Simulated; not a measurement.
# IrBaO3, PBE: a self-consistent calculation at fixed positions

Program: an electronic-structure code (development build), plane waves with its own PAW datasets. The cell is strained, with displaced atoms. It was generated, and needn't be a real material.

## Input

Lengths are in Å, energies in eV and positions fractional. Keys for the starting density, mixing and convergence are left out.

```yaml
crystal:
  lattice:
    - [4.104273, 0.022922, -0.017312]
    - [0.022922, 4.159381, -0.006955]
    - [-0.017312, -0.006955, 4.075202]
  atoms:
    - { symbol: Ir, position: [0.002769, 0.046923, 0.013716] }
    - { symbol: Ba, position: [0.510522, 0.505781, 0.518163] }
    - { symbol: O, position: [0.496657, 0.000619, 0.003298] }
    - { symbol: O, position: [0.992041, 0.535746, 0.018589] }
    - { symbol: O, position: [0.99217, 0.995225, 0.497062] }
kpoints:
  mp_grid: { grid: [5, 4, 5], shift: [0.0, 0.0, 0.5] }
magnetization:
  spin_polarized: false
scf:
  occupations: { method: fermi_dirac, width: 0.0122 }
  lower_state_search: "off"
hamiltonian:
  pseudopotentials: { kind: paw }
  xc: pbe
basis:
  ecutwfc: 420
```

## Result

- Free energy: -19586.9932 eV per cell, -3917.3986 eV per atom (its zero depends on the PAW datasets)
- Energy extrapolated to zero smearing: -19586.9920 eV per cell
- Valence electrons: 45
- k-points at the start of the run: 51
- Spin: not polarised

Electrons near each atom are the smooth valence density's integral over a sphere (radii in Å: Ir 1.40, Ba 1.40, O 0.95). The spheres may overlap, only waves up to 11 Å⁻¹ are summed, and the values aren't ionic charges.

| Atom | Electrons |
|---|---|
| Ir 1 | 16.11 |
| Ba 2 | 7.39 |
| O 3 | 5.65 |
| O 4 | 5.65 |
| O 5 | 5.66 |

Long-wave Fourier components of the smooth valence density, as the integral over the cell of the density times exp(-iG·r), in electrons:

| h k l | d, Å | Re | Im |
|---|---|---|---|
| 0 1 0 | 4.159 | 11.7 | -2.11 |
| 1 0 0 | 4.104 | 12.1 | 0.56 |
| 0 0 1 | 4.075 | 12.1 | -1.25 |
| 1 1 0 | 2.938 | 7.97 | -2.26 |
| 0 1 -1 | 2.916 | 8.14 | -1.25 |
| 0 1 1 | 2.906 | 7.82 | -2.87 |
| 1 -1 0 | 2.905 | 8.06 | 1.29 |
| 1 0 -1 | 2.904 | 8.21 | 1.22 |
| 1 0 1 | 2.880 | 8.07 | -2.13 |
| 1 1 -1 | 2.393 | -5.75 | -1.93 |
| 1 1 1 | 2.374 | -5.90 | -1.84 |
| 1 -1 -1 | 2.370 | -5.71 | 0.96 |
| 1 -1 1 | 2.361 | -5.54 | 0.99 |
| 0 2 0 | 2.080 | 15.3 | -4.70 |

This state isn't known to be the ground state.
